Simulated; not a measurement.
# Ge2Cl10, PBE with spin-orbit coupling: a self-consistent calculation at fixed positions

Program: an electronic-structure code (development build), plane waves with its own PAW datasets. The cell is a known structure type with other elements put in, at an estimated volume. It was generated, and needn't be a real material.

## Input

Lengths are in Å, energies in eV and positions fractional. Keys for the starting density, mixing and convergence are left out.

```yaml
crystal:
  lattice:
    - [7.262055, 0.0, 0.0]
    - [-3.631028, 6.289126, 0.0]
    - [0.0, 0.0, 7.776954]
  atoms:
    - { symbol: Ge, position: [0.6667, 0.3333, 0.75] }
    - { symbol: Ge, position: [0.3334, 0.6667, 0.25] }
    - { symbol: Cl, position: [0.84346, 0.68692, 0.75] }
    - { symbol: Cl, position: [0.15654, 0.84346, 0.25] }
    - { symbol: Cl, position: [0.31308, 0.15654, 0.75] }
    - { symbol: Cl, position: [0.15654, 0.31308, 0.25] }
    - { symbol: Cl, position: [0.84346, 0.15654, 0.75] }
    - { symbol: Cl, position: [0.68692, 0.84346, 0.25] }
    - { symbol: Cl, position: [0.6667, 0.3333, 0.4561] }
    - { symbol: Cl, position: [0.3334, 0.6667, 0.9561] }
    - { symbol: Cl, position: [0.6667, 0.3333, 0.0439] }
    - { symbol: Cl, position: [0.3333, 0.6666, 0.5439] }
kpoints:
  mp_grid: { grid: [3, 3, 3], shift: [0.0, 0.0, 0.0] }
magnetization:
  noncollinear: true
  spin_orbit: true
scf:
  occupations: { method: cold, width: 0.0114 }
hamiltonian:
  pseudopotentials: { kind: paw_fr }
  xc: pbe
basis:
  ecutwfc: 420
```

## Result

- Free energy: -19390.9275 eV per cell, -1615.9106 eV per atom (its zero depends on the PAW datasets)
- Energy extrapolated to zero smearing: -19390.9272 eV per cell
- Valence electrons: 98
- k-points at the start of the run: 14
- Spin: spinor wavefunctions, with every site's spin moment under 0.01 μB

Electrons near each atom are the smooth valence density's integral over a sphere (radii in Å: Ge 1.40, Cl 1.28). The spheres may overlap, only waves up to 11 Å⁻¹ are summed, and the values aren't ionic charges.

| Atom | Electrons |
|---|---|
| Ge 1 | 13.24 |
| Ge 2 | 13.24 |
| Cl 3 | 6.14 |
| Cl 4 | 6.14 |
| Cl 5 | 6.14 |
| Cl 6 | 6.14 |
| Cl 7 | 6.14 |
| Cl 8 | 6.14 |
| Cl 9 | 6.11 |
| Cl 10 | 6.11 |
| Cl 11 | 6.11 |
| Cl 12 | 6.11 |

Long-wave Fourier components of the smooth valence density, as its integral over the cell times exp(-iG·r), in electrons:

| h k l | d, Å | Re | Im |
|---|---|---|---|
| 0 1 0 | 6.289 | -15.8 | 0.00 |
| 1 -1 0 | 6.289 | -15.8 | 0.01 |
| 1 0 0 | 6.289 | -15.8 | 0.01 |
| 0 1 1 | 4.890 | 23.0 | 0.00 |
| 0 1 -1 | 4.890 | -23.0 | 0.00 |
| 1 -1 1 | 4.890 | 23.0 | 0.00 |
| 1 -1 -1 | 4.890 | -23.0 | 0.00 |
| 1 0 1 | 4.890 | -23.0 | 0.01 |
| 1 0 -1 | 4.890 | 23.0 | 0.00 |
| 0 0 2 | 3.889 | -32.9 | 0.00 |
| 1 -2 0 | 3.631 | 29.4 | -0.01 |
| 1 1 0 | 3.631 | 29.4 | -0.01 |
| 2 -1 0 | 3.631 | 29.4 | -0.02 |
| 0 1 2 | 3.307 | -2.24 | 0.00 |

A later search on this cell and these settings reached a state 9.0 meV per atom lower, so the state above isn't the ground state.
